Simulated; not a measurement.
# Te2Th2O2, r2SCAN: a self-consistent calculation at fixed positions

Program: an electronic-structure code (development build), plane waves with its own PAW datasets. The cell matches entry 1539644 of the Crystallography Open Database, at 0.986 times its volume per atom.

## Input

Lengths are in Å, energies in eV and positions fractional. Keys for the starting density, mixing and convergence are left out.

```yaml
crystal:
  lattice:
    - [4.108498, 0.0, 0.0]
    - [0.0, 4.108498, 0.0]
    - [0.0, 0.0, 7.522293]
  atoms:
    - { symbol: Te, position: [0.25, 0.25, 0.6348] }
    - { symbol: Te, position: [0.75, 0.75, 0.3652] }
    - { symbol: Th, position: [0.25, 0.25, 0.17081] }
    - { symbol: Th, position: [0.75, 0.75, 0.82919] }
    - { symbol: O, position: [0.75, 0.25, 0.0] }
    - { symbol: O, position: [0.25, 0.75, 0.0] }
kpoints:
  mp_grid: { grid: [5, 5, 3], shift: [0.0, 0.0, 0.0] }
magnetization:
  spin_polarized: false
scf:
  occupations: { method: tetrahedron }
  lower_state_search: "off"
hamiltonian:
  pseudopotentials: { kind: paw }
  xc: r2scan
basis:
  ecutwfc: 500
```

## Result

- Free energy: -41627.9978 eV per cell, -6937.9996 eV per atom (its zero depends on the PAW datasets)
- Valence electrons: 68
- k-points at the start of the run: 12
- Spin: not polarised

Electrons near each atom are the smooth valence density's integral over a sphere (radii in Å: Te 1.40, Th 1.40, O 0.95). The spheres may overlap, only waves up to 11 Å⁻¹ are summed, and the values aren't ionic charges.

| Atom | Electrons |
|---|---|
| Te 1 | 14.32 |
| Te 2 | 14.32 |
| Th 3 | 8.51 |
| Th 4 | 8.51 |
| O 5 | 5.77 |
| O 6 | 5.77 |

Long-wave Fourier components of the smooth valence density, as its integral over the cell times exp(-iG·r), in electrons:

| h k l | d, Å | Re | Im |
|---|---|---|---|
| 0 0 1 | 7.522 | 1.48 | 0.00 |
| 0 0 2 | 3.761 | 1.14 | 0.00 |
| 0 1 1 | 3.606 | 7.21 | 0.00 |
| 0 1 -1 | 3.606 | -7.21 | 0.00 |
| 1 0 1 | 3.606 | 7.21 | 0.00 |
| 1 0 -1 | 3.606 | -7.21 | 0.00 |
| 1 1 0 | 2.905 | -16.5 | 0.00 |
| 1 -1 0 | 2.905 | 16.5 | 0.00 |
| 0 1 2 | 2.774 | -22.9 | 0.00 |
| 0 1 -2 | 2.774 | 22.9 | 0.00 |
| 1 0 2 | 2.774 | -22.9 | 0.00 |
| 1 0 -2 | 2.774 | 22.9 | 0.00 |
| 1 1 1 | 2.710 | 16.9 | 0.00 |
| 1 1 -1 | 2.710 | 16.9 | 0.00 |

This state isn't known to be the ground state.
